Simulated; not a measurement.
# Ag6Bi2S6, PBE: a self-consistent calculation at fixed positions

Program: an electronic-structure code (development build), plane waves with its own PAW datasets. The cell is a known structure type with other elements put in, then strained and with its atoms displaced. It was generated, and needn't be a real material.

## Input

Lengths are in Å, energies in eV and positions fractional. Keys for the starting density, mixing and convergence are left out.

```yaml
crystal:
  lattice:
    - [5.882744, 3.314598, 2.949753]
    - [-5.778364, 3.242964, 2.830071]
    - [-0.009848, -6.639457, 2.979693]
  atoms:
    - { symbol: Ag, position: [0.466522, 0.23184, 0.905235] }
    - { symbol: Ag, position: [0.908475, 0.476417, 0.281092] }
    - { symbol: Ag, position: [0.304784, 0.963219, 0.500807] }
    - { symbol: Ag, position: [0.421315, 0.795135, 0.941885] }
    - { symbol: Ag, position: [0.773931, 0.947457, 0.418993] }
    - { symbol: Ag, position: [0.932782, 0.437632, 0.761831] }
    - { symbol: Bi, position: [0.000502, 0.992534, 0.976391] }
    - { symbol: Bi, position: [0.47572, 0.478324, 0.512978] }
    - { symbol: S, position: [0.630688, 0.243444, 0.277819] }
    - { symbol: S, position: [0.2745, 0.538506, 0.243243] }
    - { symbol: S, position: [0.215978, 0.207308, 0.54245] }
    - { symbol: S, position: [0.763077, 0.763943, 0.072005] }
    - { symbol: S, position: [0.739542, 0.079508, 0.747754] }
    - { symbol: S, position: [0.056038, 0.777645, 0.726853] }
kpoints:
  mp_grid: { grid: [3, 3, 3], shift: [0.5, 0.5, 0.5] }
magnetization:
  spin_polarized: false
scf:
  occupations: { method: fermi_dirac }
  lower_state_search: "off"
hamiltonian:
  pseudopotentials: { kind: paw }
  xc: pbe
basis:
  ecutwfc: 420
```

## Result

- Free energy: -75747.3122 eV per cell, -5410.5223 eV per atom (its zero depends on the PAW datasets)
- Energy extrapolated to zero smearing: -75747.3119 eV per cell
- Valence electrons: 180
- k-points at the start of the run: 14
- Spin: not polarised

Electrons near each atom are the smooth valence density's integral over a sphere (radii in Å: Ag 1.40, Bi 1.40, S 1.32). The spheres may overlap, only waves up to 11 Å⁻¹ are summed, and the values aren't ionic charges.

| Atom | Electrons |
|---|---|
| Ag 1 | 17.89 |
| Ag 2 | 18.04 |
| Ag 3 | 18.28 |
| Ag 4 | 17.86 |
| Ag 5 | 17.98 |
| Ag 6 | 17.94 |
| Bi 7 | 13.01 |
| Bi 8 | 12.89 |
| S 9 | 5.33 |
| S 10 | 5.29 |
| S 11 | 5.74 |
| S 12 | 5.36 |
| S 13 | 5.33 |
| S 14 | 5.46 |

Long-wave Fourier components of the smooth valence density, as its integral over the cell times exp(-iG·r), in electrons:

| h k l | d, Å | Re | Im |
|---|---|---|---|
| 1 0 0 | 6.648 | -3.26 | 5.71 |
| 0 0 1 | 6.625 | -5.88 | 9.77 |
| 0 1 0 | 6.498 | 9.34 | -2.52 |
| 1 -1 0 | 5.829 | -17.1 | -11.0 |
| 1 0 -1 | 5.782 | -16.4 | 4.93 |
| 0 1 -1 | 5.720 | -6.99 | -2.52 |
| 1 -1 1 | 4.393 | 2.97 | -5.49 |
| 1 -1 -1 | 4.360 | -12.7 | 6.37 |
| 1 1 -1 | 4.281 | -1.75 | -2.79 |
| 1 0 1 | 4.052 | 9.26 | -6.69 |
| 0 1 1 | 4.005 | 6.14 | 7.15 |
| 1 1 0 | 3.978 | -7.29 | -6.22 |
| 2 -1 0 | 3.526 | -27.5 | 3.22 |
| 2 0 -1 | 3.486 | 42.0 | -23.7 |

This state isn't known to be the ground state.
